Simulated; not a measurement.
# Si2Au2Yb2, r2SCAN: a self-consistent calculation at fixed positions

Program: an electronic-structure code (development build), plane waves with its own PAW datasets. The cell is strained, with displaced atoms. It was generated, and needn't be a real material.

## Input

Lengths are in Å, energies in eV and positions fractional. Keys for the starting density, mixing and convergence are left out.

```yaml
crystal:
  lattice:
    - [-2.228147, 3.568622, 3.851225]
    - [4.455935, 0.000849, -0.000996]
    - [2.229503, 3.548161, -3.831461]
  atoms:
    - { symbol: Si, position: [0.657801, 0.339219, 0.983003] }
    - { symbol: Si, position: [0.02572, 0.346211, 0.340122] }
    - { symbol: Au, position: [0.246486, 0.04958, 0.204614] }
    - { symbol: Au, position: [0.790531, 0.028654, 0.764773] }
    - { symbol: Yb, position: [0.639373, 0.631273, 0.382997] }
    - { symbol: Yb, position: [0.22686, 0.703355, 0.781844] }
kpoints:
  mp_grid: { grid: [4, 5, 4], shift: [0.0, 0.5, 0.5] }
magnetization:
  spin_polarized: false
scf:
  occupations: { method: gaussian, width: 0.0173 }
  lower_state_search: standard
hamiltonian:
  pseudopotentials: { kind: paw }
  xc: r2scan
basis:
  ecutwfc: 500
```

## Result

- Free energy: -55221.4956 eV per cell, -9203.5826 eV per atom (its zero depends on the PAW datasets)
- Energy extrapolated to zero smearing: -55221.4952 eV per cell
- Valence electrons: 94
- k-points at the start of the run: 40
- Spin: not polarised

Electrons near each atom are the smooth valence density's integral over a sphere (radii in Å: Si 1.40, Au 1.40, Yb 1.40). The spheres may overlap, only waves up to 11 Å⁻¹ are summed, and the values aren't ionic charges.

| Atom | Electrons |
|---|---|
| Si 1 | 3.40 |
| Si 2 | 3.35 |
| Au 3 | 18.02 |
| Au 4 | 18.01 |
| Yb 5 | 22.08 |
| Yb 6 | 22.05 |

Long-wave Fourier components of the smooth valence density, as its integral over the cell times exp(-iG·r), in electrons:

| h k l | d, Å | Re | Im |
|---|---|---|---|
| 1 0 0 | 5.235 | -4.69 | -3.25 |
| 0 0 1 | 5.206 | -4.02 | 4.98 |
| 1 -1 -1 | 3.855 | 12.1 | 29.6 |
| 0 1 0 | 3.854 | 7.13 | 21.6 |
| 1 0 -1 | 3.841 | 7.58 | -27.5 |
| 0 1 1 | 3.777 | 1.83 | -3.84 |
| 1 -1 0 | 3.776 | 4.18 | 2.51 |
| 1 0 1 | 3.558 | 8.32 | -2.97 |
| 2 -1 -1 | 2.697 | 17.2 | -13.1 |
| 1 1 0 | 2.697 | 13.6 | -9.78 |
| 1 -1 -2 | 2.690 | 19.5 | -12.3 |
| 0 1 -1 | 2.688 | 18.9 | -10.5 |
| 1 1 1 | 2.618 | -30.6 | 32.9 |
| 2 -1 0 | 2.618 | -27.8 | 27.6 |

This state isn't known to be the ground state.
